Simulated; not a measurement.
# Co2Yb4H2, r2SCAN: a self-consistent calculation at fixed positions

Program: an electronic-structure code (development build), plane waves with its own PAW datasets. The cell is a known structure type with other elements put in, at an estimated volume. It was generated, and needn't be a real material.

## Input

Lengths are in Å, energies in eV and positions fractional. Keys for the starting density, mixing and convergence are left out.

```yaml
crystal:
  lattice:
    - [1.79577418, 3.11037012, 0.0]
    - [-1.79577418, 3.11037012, 0.0]
    - [0.0, 0.0, 11.07656418]
  atoms:
    - { symbol: Co, position: [0.0, 0.0, 0.0], spin: 3.0 }
    - { symbol: Co, position: [0.0, 0.0, 0.5], spin: -3.0 }
    - { symbol: Yb, position: [0.33333, 0.33334, 0.1077], spin: 1.0 }
    - { symbol: Yb, position: [0.66666, 0.66667, 0.6077], spin: -1.0 }
    - { symbol: Yb, position: [0.33333, 0.33334, 0.3923], spin: 1.0 }
    - { symbol: Yb, position: [0.66667, 0.66667, 0.8923], spin: -1.0 }
    - { symbol: H, position: [0.33333, 0.33334, 0.25] }
    - { symbol: H, position: [0.66666, 0.66667, 0.75] }
kpoints:
  mp_grid: { grid: [6, 6, 2], shift: [0.0, 0.0, 0.5] }
magnetization:
  spin_polarized: true
scf:
  occupations: { method: fermi_dirac }
hamiltonian:
  pseudopotentials: { kind: paw }
  xc: r2scan
basis:
  ecutwfc: 500
```

## Result

- Free energy: -65508.6018 eV per cell, -8188.5752 eV per atom (its zero depends on the PAW datasets)
- Energy extrapolated to zero smearing: -65508.4152 eV per cell
- Valence electrons: 132
- k-points at the start of the run: 10
- Spin: collinear
- Total spin moment of the cell: about 0.0 μB

Electrons near each atom are the smooth valence density's integral over a sphere (radii in Å: Co 1.39, Yb 1.40, H 0.66). The spheres may overlap, only waves up to 11 Å⁻¹ are summed, and the values aren't ionic charges. The spin moments are the program's own, from other spheres that don't overlap.

| Atom | Electrons | Spin moment, μB |
|---|---|---|
| Co 1 | 17.55 | 0.27 |
| Co 2 | 17.55 | -0.27 |
| Yb 3 | 22.76 | 0.41 |
| Yb 4 | 22.76 | -0.41 |
| Yb 5 | 22.76 | -0.41 |
| Yb 6 | 22.76 | 0.41 |
| H 7 | 0.98 | 0.00 |
| H 8 | 0.98 | 0.00 |

Long-wave Fourier components of the smooth valence density, as its integral over the cell times exp(-iG·r), in electrons:

| h k l | d, Å | Re | Im |
|---|---|---|---|
| 0 0 2 | 5.538 | 47.5 | 0.00 |
| 0 1 0 | 3.110 | -8.39 | 0.00 |
| 1 0 0 | 3.110 | -8.39 | 0.00 |
| 1 1 0 | 3.110 | -8.39 | 0.00 |
| 1 1 1 | 2.994 | 37.1 | 0.00 |
| 1 1 -1 | 2.994 | -37.1 | 0.00 |
| 0 1 1 | 2.994 | -37.1 | 0.00 |
| 0 1 -1 | 2.994 | 37.1 | 0.00 |
| 1 0 1 | 2.994 | -37.1 | 0.00 |
| 1 0 -1 | 2.994 | 37.1 | 0.00 |
| 0 0 4 | 2.769 | -30.6 | 0.00 |
| 1 1 2 | 2.712 | 18.2 | 0.00 |
| 1 1 -2 | 2.712 | 18.2 | 0.00 |
| 0 1 2 | 2.712 | 18.2 | 0.00 |

This state isn't known to be the ground state.
